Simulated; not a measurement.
# Br8Nd4, r2SCAN: a self-consistent calculation at fixed positions

Program: an electronic-structure code (development build), plane waves with its own PAW datasets. The cell is a known structure type with other elements put in, then strained and with its atoms displaced. It was generated, and needn't be a real material.

## Input

Lengths are in Å, energies in eV and positions fractional. Keys for the starting density, mixing and convergence are left out.

```yaml
crystal:
  lattice:
    - [9.116804, 0.012507, -0.090959]
    - [0.010498, 8.147453, 0.333425]
    - [-0.045505, 0.198724, 4.556332]
  atoms:
    - { symbol: Br, position: [0.8247, 0.023287, 0.207489] }
    - { symbol: Br, position: [0.167448, 0.939239, 0.806782] }
    - { symbol: Br, position: [0.316394, 0.503547, 0.755099] }
    - { symbol: Br, position: [0.690068, 0.545567, 0.219431] }
    - { symbol: Br, position: [0.424706, 0.137249, 0.261267] }
    - { symbol: Br, position: [0.543827, 0.869392, 0.672177] }
    - { symbol: Br, position: [0.917831, 0.346757, 0.789751] }
    - { symbol: Br, position: [0.08159, 0.662579, 0.250063] }
    - { symbol: Nd, position: [0.125379, 0.264437, 0.269509] }
    - { symbol: Nd, position: [0.855184, 0.731389, 0.722717] }
    - { symbol: Nd, position: [0.597634, 0.219603, 0.709073] }
    - { symbol: Nd, position: [0.374523, 0.747096, 0.238122] }
kpoints:
  mp_grid: { grid: [2, 3, 4], shift: [0.5, 0.5, 0.0] }
magnetization:
  spin_polarized: false
scf:
  occupations: { method: fermi_dirac, width: 0.0612 }
hamiltonian:
  pseudopotentials: { kind: paw }
  xc: r2scan
total_charge: -2
basis:
  ecutwfc: 500
```

## Result

- Free energy: -51712.2805 eV per cell, -4309.3567 eV per atom (its zero depends on the PAW datasets)
- Energy extrapolated to zero smearing: -51711.8996 eV per cell
- Valence electrons: 114
- k-points at the start of the run: 12
- Spin: not polarised

Electrons near each atom are the smooth valence density's integral over a sphere (radii in Å: Br 1.40, Nd 1.40). The spheres may overlap, only waves up to 11 Å⁻¹ are summed, and the values aren't ionic charges.

| Atom | Electrons |
|---|---|
| Br 1 | 6.17 |
| Br 2 | 6.20 |
| Br 3 | 6.20 |
| Br 4 | 6.19 |
| Br 5 | 6.35 |
| Br 6 | 6.35 |
| Br 7 | 6.26 |
| Br 8 | 6.30 |
| Nd 9 | 11.66 |
| Nd 10 | 11.65 |
| Nd 11 | 11.73 |
| Nd 12 | 11.75 |

Long-wave Fourier components of the smooth valence density, as its integral over the cell times exp(-iG·r), in electrons:

| h k l | d, Å | Re | Im |
|---|---|---|---|
| 1 0 0 | 9.115 | -2.16 | -1.60 |
| 0 1 0 | 8.125 | 0.81 | 3.52 |
| 1 1 0 | 6.077 | -5.72 | 0.96 |
| 1 -1 0 | 6.053 | -6.45 | 0.73 |
| 2 0 0 | 4.558 | 0.53 | 1.72 |
| 0 0 1 | 4.544 | -1.95 | -1.09 |
| 0 1 1 | 4.117 | -0.82 | 1.63 |
| 1 0 -1 | 4.100 | 20.4 | -0.11 |
| 0 2 0 | 4.063 | -23.9 | -4.70 |
| 1 0 1 | 4.034 | -12.6 | -3.39 |
| 2 1 0 | 3.982 | -17.3 | -7.42 |
| 2 -1 0 | 3.968 | 24.9 | 3.83 |
| 0 1 -1 | 3.830 | -0.67 | 0.26 |
| 1 -1 -1 | 3.775 | -13.2 | 2.05 |

This state isn't known to be the ground state.
